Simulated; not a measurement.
# Mn3Rh3As3, r2SCANh: a self-consistent calculation at fixed positions

Program: an electronic-structure code (development build), plane waves with its own PAW datasets. The cell is a known structure type with other elements put in, at an estimated volume. It was generated, and needn't be a real material.

## Input

Lengths are in Å, energies in eV and positions fractional. Keys for the starting density, mixing and convergence are left out.

```yaml
crystal:
  lattice:
    - [6.415183, 0.0, 0.0]
    - [-3.207592, 5.555713, 0.0]
    - [0.0, 0.0, 3.558357]
  atoms:
    - { symbol: Mn, position: [0.594, 0.0, 0.5] }
    - { symbol: Mn, position: [0.406, 0.406, 0.5] }
    - { symbol: Mn, position: [0.0, 0.594, 0.5] }
    - { symbol: Rh, position: [0.257, 0.0, 0.0] }
    - { symbol: Rh, position: [0.743, 0.743, 0.0] }
    - { symbol: Rh, position: [0.0, 0.257, 0.0] }
    - { symbol: As, position: [0.0, 0.0, 0.5] }
    - { symbol: As, position: [0.3333, 0.6667, 0.0] }
    - { symbol: As, position: [0.6667, 0.3333, 0.0] }
kpoints:
  mp_grid: { grid: [2, 2, 4], shift: [0, 0, 0] }
magnetization:
  spin_polarized: false
scf:
  occupations: { method: fermi_dirac }
hamiltonian:
  pseudopotentials: { kind: paw }
  xc: r2scanh
basis:
  ecutwfc: 500
```

## Result

The hybrid ran on the mesh above. Its free energy and density were then corrected to a 3×3×5 mesh, by adding the change that an r2SCAN run showed between the two meshes.

- Free energy: -45542.9149 eV per cell, -5060.3239 eV per atom (its zero depends on the PAW datasets)
- Valence electrons: 141
- k-points at the start of the run: 9
- Spin: not polarised

Electrons near each atom are the smooth valence density's integral over a sphere (radii in Å: Mn 1.40, Rh 1.40, As 1.40). The spheres may overlap, only waves up to 11 Å⁻¹ are summed, and the values aren't ionic charges.

| Atom | Electrons |
|---|---|
| Mn 1 | 14.41 |
| Mn 2 | 14.41 |
| Mn 3 | 14.41 |
| Rh 4 | 16.65 |
| Rh 5 | 16.65 |
| Rh 6 | 16.65 |
| As 7 | 14.84 |
| As 8 | 14.55 |
| As 9 | 14.55 |

Long-wave Fourier components of the smooth valence density, as its integral over the cell times exp(-iG·r), in electrons:

| h k l | d, Å | Re | Im |
|---|---|---|---|
| 1 0 0 | 5.556 | 4.61 | 0.00 |
| 0 1 0 | 5.556 | 4.61 | 0.00 |
| 1 -1 0 | 5.556 | 4.60 | 0.00 |
| 0 0 1 | 3.558 | 13.3 | 0.00 |
| 1 1 0 | 3.208 | 5.16 | -1.55 |
| 1 -2 0 | 3.208 | 5.16 | -1.55 |
| 2 -1 0 | 3.208 | 5.16 | 1.55 |
| 0 1 1 | 2.996 | -3.41 | 0.00 |
| 0 1 -1 | 2.996 | -3.41 | 0.00 |
| 1 0 1 | 2.996 | -3.41 | 0.00 |
| 1 0 -1 | 2.996 | -3.41 | 0.00 |
| 1 -1 1 | 2.996 | -3.42 | 0.00 |
| 1 -1 -1 | 2.996 | -3.42 | 0.00 |
| 2 0 0 | 2.778 | 7.39 | 0.00 |

This state isn't known to be the ground state.
